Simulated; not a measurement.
# F6K2Ir, BLYP: a self-consistent calculation at fixed positions

Program: an electronic-structure code (development build), plane waves with its own PAW datasets. The cell is disordered. It was generated, and needn't be a real material.

## Input

Lengths are in Å, energies in eV and positions fractional. Keys for the starting density, mixing and convergence are left out.

```yaml
crystal:
  lattice:
    - [5.717869, -0.351822, 0.334219]
    - [-0.798568, 5.092765, -0.048417]
    - [-0.653696, -0.204813, 5.068065]
  atoms:
    - { symbol: F, position: [0.183121, 0.170744, 0.943195] }
    - { symbol: F, position: [0.009439, 0.205597, 0.523475] }
    - { symbol: F, position: [0.45508, 0.203958, 0.12165] }
    - { symbol: F, position: [0.158017, 0.065094, 0.264187] }
    - { symbol: F, position: [0.794199, 0.764974, 0.490663] }
    - { symbol: F, position: [0.02363, 0.468692, 0.749176] }
    - { symbol: K, position: [0.554685, 0.214125, 0.628117] }
    - { symbol: K, position: [0.437561, 0.698901, 0.105109] }
    - { symbol: Ir, position: [0.889336, 0.409276, 0.160699] }
kpoints:
  mp_grid: { grid: [3, 4, 4], shift: [0.0, 0.5, 0.0] }
magnetization:
  spin_polarized: false
scf:
  occupations: { method: fermi_dirac }
  lower_state_search: "off"
hamiltonian:
  pseudopotentials: { kind: paw }
  xc: blyp
basis:
  ecutwfc: 420
```

## Result

- Free energy: -19900.2248 eV per cell, -2211.1361 eV per atom (its zero depends on the PAW datasets)
- Energy extrapolated to zero smearing: -19900.0892 eV per cell
- Valence electrons: 77
- k-points at the start of the run: 24
- Spin: not polarised

Electrons near each atom are the smooth valence density's integral over a sphere (radii in Å: F 0.96, K 1.40, Ir 1.40). The spheres may overlap, only waves up to 11 Å⁻¹ are summed, and the values aren't ionic charges.

| Atom | Electrons |
|---|---|
| F 1 | 6.59 |
| F 2 | 6.54 |
| F 3 | 6.65 |
| F 4 | 6.57 |
| F 5 | 6.58 |
| F 6 | 6.59 |
| K 7 | 7.86 |
| K 8 | 7.86 |
| Ir 9 | 15.28 |

Long-wave Fourier components of the smooth valence density, as the integral over the cell of the density times exp(-iG·r), in electrons:

| h k l | d, Å | Re | Im |
|---|---|---|---|
| 1 0 0 | 5.588 | 12.2 | 0.65 |
| 0 0 1 | 5.098 | 5.20 | -12.5 |
| 0 1 0 | 5.029 | -5.24 | -22.8 |
| 1 -1 0 | 4.224 | -2.72 | -4.15 |
| 1 0 -1 | 3.916 | -6.11 | -10.6 |
| 0 1 -1 | 3.663 | -6.57 | -3.29 |
| 1 0 1 | 3.632 | -4.71 | -10.2 |
| 0 1 1 | 3.503 | -6.03 | -5.09 |
| 1 1 0 | 3.389 | -14.5 | -17.9 |
| 1 -1 -1 | 3.284 | -2.58 | -0.71 |
| 1 -1 1 | 3.222 | -10.6 | -2.64 |
| 1 1 -1 | 2.926 | 12.6 | -4.26 |
| 2 0 0 | 2.794 | 13.1 | 4.08 |
| 1 1 1 | 2.728 | -12.7 | -11.5 |

This state isn't known to be the ground state.
